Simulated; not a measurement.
# O4Ag4Rb4, a composed functional: a self-consistent calculation at fixed positions

Program: an electronic-structure code (development build), plane waves with its own PAW datasets. The cell is strained, with displaced atoms. It was generated, and needn't be a real material.

## Input

Lengths are in Å, energies in eV and positions fractional. Keys for the starting density, mixing and convergence are left out.

```yaml
crystal:
  lattice:
    - [0.054415, 0.110946, 5.806036]
    - [5.082174, -4.908063, 2.853798]
    - [5.004959, 4.885263, -2.759041]
  atoms:
    - { symbol: O, position: [0.237098, 0.783318, 0.791718] }
    - { symbol: O, position: [0.003674, 0.78382, 0.245655] }
    - { symbol: O, position: [0.247762, 0.227855, 0.211468] }
    - { symbol: O, position: [0.522849, 0.229399, 0.792447] }
    - { symbol: Ag, position: [0.086055, 0.499227, 0.199976] }
    - { symbol: Ag, position: [0.414671, 0.18273, 0.508896] }
    - { symbol: Ag, position: [0.371378, 0.489291, 0.779757] }
    - { symbol: Ag, position: [0.107869, 0.78188, 0.501756] }
    - { symbol: Rb, position: [0.777806, 0.163191, 0.176153] }
    - { symbol: Rb, position: [0.086892, 0.169445, 0.837235] }
    - { symbol: Rb, position: [0.734321, 0.796838, 0.805524] }
    - { symbol: Rb, position: [0.409097, 0.81665, 0.180989] }
kpoints:
  mp_grid: { grid: [4, 3, 3], shift: [0.0, 0.5, 0.0] }
magnetization:
  spin_polarized: false
scf:
  occupations: { method: gaussian, width: 0.1696 }
  lower_state_search: "off"
hamiltonian:
  pseudopotentials: { kind: paw }
  xc:
    exchange: { pbe: { weight: 1.0, kappa: 0.546, mu: 0.1213 } }
    correlation: lyp
basis:
  ecutwfc: 420
```

## Result

- Free energy: -45085.6293 eV per cell, -3757.1358 eV per atom (its zero depends on the PAW datasets)
- Energy extrapolated to zero smearing: -45085.6293 eV per cell
- Valence electrons: 136
- k-points at the start of the run: 19
- Spin: not polarised

Electrons near each atom are the smooth valence density's integral over a sphere (radii in Å: O 0.95, Ag 1.40, Rb 1.40). The spheres may overlap, only waves up to 11 Å⁻¹ are summed, and the values aren't ionic charges.

| Atom | Electrons |
|---|---|
| O 1 | 5.58 |
| O 2 | 5.71 |
| O 3 | 5.61 |
| O 4 | 5.67 |
| Ag 5 | 18.33 |
| Ag 6 | 18.16 |
| Ag 7 | 18.47 |
| Ag 8 | 18.60 |
| Rb 9 | 7.48 |
| Rb 10 | 7.49 |
| Rb 11 | 7.46 |
| Rb 12 | 7.48 |

Long-wave Fourier components of the smooth valence density, as the integral over the cell of the density times exp(-iG·r), in electrons:

| h k l | d, Å | Re | Im |
|---|---|---|---|
| 0 1 0 | 7.083 | -7.35 | 0.85 |
| 0 0 1 | 7.047 | -8.52 | 1.44 |
| 1 0 0 | 5.092 | 2.59 | -43.1 |
| 1 1 0 | 5.071 | -2.52 | 40.5 |
| 0 1 1 | 5.043 | -11.2 | -4.55 |
| 1 0 -1 | 4.989 | 0.63 | 40.1 |
| 0 1 -1 | 4.949 | -13.5 | -2.27 |
| 1 1 -1 | 4.923 | 3.81 | -37.8 |
| 1 1 1 | 3.608 | -4.51 | 3.15 |
| 1 0 1 | 3.599 | 5.03 | -13.6 |
| 1 -1 0 | 3.578 | -5.75 | -10.8 |
| 1 -1 -1 | 3.558 | 2.51 | 7.71 |
| 1 2 0 | 3.556 | 2.56 | 8.69 |
| 0 2 0 | 3.541 | -25.3 | -3.80 |

This state isn't known to be the ground state.
